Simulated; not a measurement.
# Rh3LaGa2, r2SCAN: a self-consistent calculation at fixed positions

Program: an electronic-structure code (development build), plane waves with its own PAW datasets. The cell is a known structure type with other elements put in, then strained and with its atoms displaced. It was generated, and needn't be a real material.

## Input

Lengths are in Å, energies in eV and positions fractional. Keys for the starting density, mixing and convergence are left out.

```yaml
crystal:
  lattice:
    - [5.731709, 0.0244, 0.026711]
    - [-2.844723, 4.823345, -0.088681]
    - [0.018671, -0.060798, 3.851779]
  atoms:
    - { symbol: Rh, position: [0.484677, 0.926801, 0.466577] }
    - { symbol: Rh, position: [0.508009, 0.477824, 0.503872] }
    - { symbol: Rh, position: [0.015353, 0.538494, 0.544514] }
    - { symbol: La, position: [0.974839, 0.005188, 0.000186] }
    - { symbol: Ga, position: [0.319767, 0.636673, 0.956214] }
    - { symbol: Ga, position: [0.643385, 0.328472, 0.999013] }
kpoints:
  mp_grid: { grid: [4, 4, 5], shift: [0.0, 0.0, 0.5] }
magnetization:
  spin_polarized: false
scf:
  occupations: { method: fermi_dirac }
  lower_state_search: "off"
hamiltonian:
  pseudopotentials: { kind: paw }
  xc: r2scan
basis:
  ecutwfc: 500
```

## Result

- Free energy: -33094.7733 eV per cell, -5515.7955 eV per atom (its zero depends on the PAW datasets)
- Energy extrapolated to zero smearing: -33094.7205 eV per cell
- Valence electrons: 88
- k-points at the start of the run: 42
- Spin: not polarised

Electrons near each atom are the smooth valence density's integral over a sphere (radii in Å: Rh 1.40, La 1.40, Ga 1.40). The spheres may overlap, only waves up to 11 Å⁻¹ are summed, and the values aren't ionic charges.

| Atom | Electrons |
|---|---|
| Rh 1 | 16.49 |
| Rh 2 | 16.51 |
| Rh 3 | 16.50 |
| La 4 | 8.16 |
| Ga 5 | 12.82 |
| Ga 6 | 12.41 |

Long-wave Fourier components of the smooth valence density, as its integral over the cell times exp(-iG·r), in electrons:

| h k l | d, Å | Re | Im |
|---|---|---|---|
| 1 0 0 | 4.949 | -18.8 | -2.23 |
| 1 -1 0 | 4.911 | -15.3 | 1.63 |
| 0 1 0 | 4.834 | -20.5 | 6.10 |
| 0 0 1 | 3.850 | -11.8 | 4.06 |
| 1 -1 1 | 3.066 | 5.49 | -1.47 |
| 0 1 -1 | 3.059 | 6.90 | -0.29 |
| 1 0 -1 | 3.050 | 3.35 | -2.63 |
| 1 0 1 | 3.028 | 7.84 | 5.26 |
| 1 -1 -1 | 2.995 | 7.06 | 1.82 |
| 0 1 1 | 2.966 | 3.54 | -13.9 |
| 2 -1 0 | 2.866 | 10.3 | 2.66 |
| 1 1 0 | 2.820 | 12.3 | 3.26 |
| 1 -2 0 | 2.798 | 13.4 | 13.5 |
| 2 0 0 | 2.475 | 21.7 | -1.76 |

This state isn't known to be the ground state.
